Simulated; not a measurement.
# Ba2Zn2P2Te2, Hartree-Fock: a self-consistent calculation at fixed positions

Program: an electronic-structure code (development build), plane waves with its own PAW datasets. The cell is a known structure type with other elements put in, then strained and with its atoms displaced. It was generated, and needn't be a real material.

## Input

Lengths are in Å, energies in eV and positions fractional. Keys for the starting density, mixing and convergence are left out.

```yaml
crystal:
  lattice:
    - [4.425039, 0.140027, -0.036163]
    - [0.140027, 4.500496, 0.022372]
    - [-0.082287, 0.050906, 10.102857]
  atoms:
    - { symbol: Ba, position: [0.1949, 0.260432, 0.323398] }
    - { symbol: Ba, position: [0.742786, 0.731678, 0.668169] }
    - { symbol: Zn, position: [0.295617, 0.760669, 0.008483] }
    - { symbol: Zn, position: [0.758861, 0.293536, 0.011403] }
    - { symbol: P, position: [0.777202, 0.759004, 0.135121] }
    - { symbol: P, position: [0.229875, 0.258807, 0.833824] }
    - { symbol: Te, position: [0.250366, 0.733227, 0.509456] }
    - { symbol: Te, position: [0.760216, 0.251542, 0.501975] }
kpoints:
  mp_grid: { grid: [3, 3, 1], shift: [0, 0, 0] }
magnetization:
  spin_polarized: false
scf:
  occupations: { method: fermi_dirac, width: 0.1053 }
hamiltonian:
  pseudopotentials: { kind: paw }
  xc: hf
basis:
  ecutwfc: 420
```

## Result

The hybrid ran on the mesh above. Its free energy and density were then corrected to a 4×4×2 mesh, by adding the change that a PBE run showed between the two meshes.

- Free energy: -33641.7233 eV per cell, -4205.2154 eV per atom (its zero depends on the PAW datasets)
- Valence electrons: 86
- k-points at the start of the run: 5
- Spin: not polarised

Electrons near each atom are the smooth valence density's integral over a sphere (radii in Å: Ba 1.40, Zn 1.40, P 1.39, Te 1.40). The spheres may overlap, only waves up to 11 Å⁻¹ are summed, and the values aren't ionic charges.

| Atom | Electrons |
|---|---|
| Ba 1 | 7.57 |
| Ba 2 | 7.68 |
| Zn 3 | 10.92 |
| Zn 4 | 10.92 |
| P 5 | 4.52 |
| P 6 | 4.27 |
| Te 7 | 14.53 |
| Te 8 | 14.55 |

Long-wave Fourier components of the smooth valence density, as its integral over the cell times exp(-iG·r), in electrons:

| h k l | d, Å | Re | Im |
|---|---|---|---|
| 0 0 1 | 10.101 | -10.2 | 0.06 |
| 0 0 2 | 5.051 | 36.7 | -5.11 |
| 0 1 0 | 4.494 | -4.50 | 0.33 |
| 1 0 0 | 4.418 | 1.18 | 0.73 |
| 0 1 1 | 4.122 | -5.22 | 0.22 |
| 0 1 -1 | 4.089 | 4.92 | 1.05 |
| 1 0 -1 | 4.073 | 0.32 | 2.15 |
| 1 0 1 | 4.023 | -6.35 | -1.35 |
| 0 1 2 | 3.375 | 9.36 | 1.79 |
| 0 0 3 | 3.367 | 1.19 | -1.72 |
| 1 0 -2 | 3.353 | -12.5 | 0.04 |
| 0 1 -2 | 3.339 | -14.2 | 1.00 |
| 1 0 2 | 3.298 | 7.66 | 2.66 |
| 1 1 0 | 3.254 | 24.8 | -6.97 |

This state isn't known to be the ground state.
